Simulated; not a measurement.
# Ti2F12Zr2I2Na2O8, PBEsol: a self-consistent calculation at fixed positions

Program: an electronic-structure code (development build), plane waves with its own PAW datasets. The cell is a stack of two films. It was generated, and needn't be a real material.

## Input

Lengths are in Å, energies in eV and positions fractional. Keys for the starting density, mixing and convergence are left out.

```yaml
crystal:
  lattice:
    - [5.596354, -0.01334, 0.094573]
    - [2.784325, 5.947797, 0.066426]
    - [0.24781, 0.048298, 15.404086]
  atoms:
    - { symbol: Ti, position: [0.712212, 0.936448, 0.05575] }
    - { symbol: Ti, position: [0.077747, 0.230227, 0.327112] }
    - { symbol: F, position: [0.247776, 0.891009, 0.251914] }
    - { symbol: F, position: [0.554197, 0.229156, 0.55673] }
    - { symbol: F, position: [0.55792, 0.280656, 0.112974] }
    - { symbol: F, position: [0.870997, 0.596531, 0.408527] }
    - { symbol: F, position: [0.754194, 0.392852, 0.253484] }
    - { symbol: F, position: [0.034678, 0.724875, 0.543529] }
    - { symbol: F, position: [0.04984, 0.750963, 0.106922] }
    - { symbol: F, position: [0.420534, 0.093311, 0.413272] }
    - { symbol: F, position: [0.560866, 0.750255, 0.113491] }
    - { symbol: F, position: [0.93464, 0.072096, 0.409421] }
    - { symbol: F, position: [0.228483, 0.435761, 0.259002] }
    - { symbol: F, position: [0.584893, 0.7602, 0.544524] }
    - { symbol: Zr, position: [0.415118, 0.57642, 0.175294] }
    - { symbol: Zr, position: [0.702613, 0.927734, 0.475317] }
    - { symbol: I, position: [0.330182, 0.955925, 0.838895] }
    - { symbol: I, position: [0.637458, 0.362637, 0.764566] }
    - { symbol: Na, position: [0.962479, 0.770706, 0.675096] }
    - { symbol: Na, position: [0.094005, 0.516461, 0.938919] }
    - { symbol: O, position: [0.16582, 0.860365, 0.943989] }
    - { symbol: O, position: [0.622984, 0.139807, 0.722539] }
    - { symbol: O, position: [0.700709, 0.739861, 0.82546] }
    - { symbol: O, position: [0.833078, 0.323816, 0.884468] }
    - { symbol: O, position: [0.828088, 0.446622, 0.673526] }
    - { symbol: O, position: [0.420428, 0.165778, 0.905521] }
    - { symbol: O, position: [0.316201, 0.565977, 0.784041] }
    - { symbol: O, position: [0.171749, 0.006801, 0.736242] }
kpoints:
  mp_grid: { grid: [4, 3, 2], shift: [0.5, 0.0, 0.0] }
magnetization:
  spin_polarized: false
scf:
  occupations: { method: fermi_dirac, width: 0.0154 }
  lower_state_search: "off"
hamiltonian:
  pseudopotentials: { kind: paw }
  xc: pbesol
basis:
  ecutwfc: 420
```

## Result

- Free energy: -45108.9450 eV per cell, -1611.0338 eV per atom (its zero depends on the PAW datasets)
- Energy extrapolated to zero smearing: -45108.9328 eV per cell
- Valence electrons: 232
- k-points at the start of the run: 12
- Spin: not polarised

Electrons near each atom are the smooth valence density's integral over a sphere (radii in Å: Ti 1.40, F 0.96, Zr 1.40, I 1.40, Na 1.40, O 0.95). The spheres may overlap, only waves up to 11 Å⁻¹ are summed, and the values aren't ionic charges.

| Atom | Electrons |
|---|---|
| Ti 1 | 10.79 |
| Ti 2 | 10.67 |
| F 3 | 6.66 |
| F 4 | 6.62 |
| F 5 | 6.71 |
| F 6 | 6.64 |
| F 7 | 6.70 |
| F 8 | 6.71 |
| F 9 | 6.72 |
| F 10 | 6.83 |
| F 11 | 6.81 |
| F 12 | 6.72 |
| F 13 | 6.71 |
| F 14 | 6.76 |
| Zr 15 | 10.35 |
| Zr 16 | 10.91 |
| I 17 | 15.61 |
| I 18 | 16.48 |
| Na 19 | 8.36 |
| Na 20 | 8.26 |
| O 21 | 5.48 |
| O 22 | 5.85 |
| O 23 | 5.51 |
| O 24 | 5.42 |
| O 25 | 5.47 |
| O 26 | 5.54 |
| O 27 | 5.74 |
| O 28 | 5.63 |

Long-wave Fourier components of the smooth valence density, as its integral over the cell times exp(-iG·r), in electrons:

| h k l | d, Å | Re | Im |
|---|---|---|---|
| 0 0 1 | 15.398 | 5.98 | 14.0 |
| 0 0 2 | 7.699 | -21.4 | 14.6 |
| 0 1 0 | 5.954 | 9.16 | 8.34 |
| 0 1 1 | 5.566 | -7.37 | 12.7 |
| 0 1 -1 | 5.542 | -6.50 | 0.28 |
| 0 0 3 | 5.133 | -27.0 | -17.4 |
| 1 0 0 | 5.073 | -12.3 | 10.6 |
| 1 1 0 | 5.054 | 1.61 | 7.07 |
| 1 0 1 | 4.857 | -23.0 | -27.3 |
| 1 1 1 | 4.849 | 10.7 | 2.07 |
| 1 0 -1 | 4.780 | -2.77 | -9.90 |
| 1 1 -1 | 4.756 | 13.6 | -7.04 |
| 0 1 2 | 4.725 | 50.8 | 37.3 |
| 0 1 -2 | 4.695 | -0.56 | 8.18 |

This state isn't known to be the ground state.
